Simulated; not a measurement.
# Ni, r2SCAN: a self-consistent calculation at fixed positions

Program: an electronic-structure code (development build), plane waves with its own PAW datasets. The system is an isolated atom, molecule or cluster in a periodic box.

## Input

Lengths are in Å, energies in eV and positions fractional. Keys for the starting density, mixing and convergence are left out.

```yaml
crystal:
  lattice:
    - [11.006722, 0.0, 0.0]
    - [0.0, 11.357638, 0.0]
    - [0.0, 0.0, 8.958926]
  atoms:
    - { symbol: Ni, position: [0.922882, 0.493608, 0.104055] }
kpoints:
  mp_grid: { grid: [1, 1, 1], shift: [0.0, 0.0, 0.0] }
magnetization:
  spin_polarized: false
scf:
  occupations: { method: fermi_dirac }
  lower_state_search: "off"
hamiltonian:
  pseudopotentials: { kind: paw }
  xc: r2scan
basis:
  ecutwfc: 500
```

## Result

- Free energy: -5839.4600 eV per cell, -5839.4600 eV per atom (its zero depends on the PAW datasets)
- Energy extrapolated to zero smearing: -5839.2309 eV per cell
- Valence electrons: 18
- k-points at the start of the run: 1
- Spin: not polarised

Electrons near each atom are the smooth valence density's integral over a sphere (radii in Å: Ni 1.38). The spheres may overlap, only waves up to 11 Å⁻¹ are summed, and the values aren't ionic charges.

| Atom | Electrons |
|---|---|
| Ni 1 | 16.84 |

Long-wave Fourier components of the smooth valence density, as its integral over the cell times exp(-iG·r), in electrons:

| h k l | d, Å | Re | Im |
|---|---|---|---|
| 0 1 0 | 11.358 | -17.5 | -0.70 |
| 1 0 0 | 11.007 | 15.5 | 8.16 |
| 0 0 1 | 8.959 | 13.7 | -10.5 |
| 1 1 0 | 7.904 | -14.8 | -8.57 |
| 1 -1 0 | 7.904 | -15.5 | -7.36 |
| 0 1 1 | 7.034 | -13.8 | 9.74 |
| 0 1 -1 | 7.034 | -13.0 | -10.8 |
| 1 0 1 | 6.948 | 16.6 | -2.84 |
| 1 0 -1 | 6.948 | 7.08 | 15.3 |
| 1 1 1 | 5.927 | -16.4 | 2.13 |
| 1 1 -1 | 5.927 | -6.32 | -15.3 |
| 1 -1 1 | 5.927 | -16.2 | 3.43 |
| 1 -1 -1 | 5.927 | -7.52 | -14.7 |
| 0 2 0 | 5.679 | 16.4 | 1.32 |

This state isn't known to be the ground state.
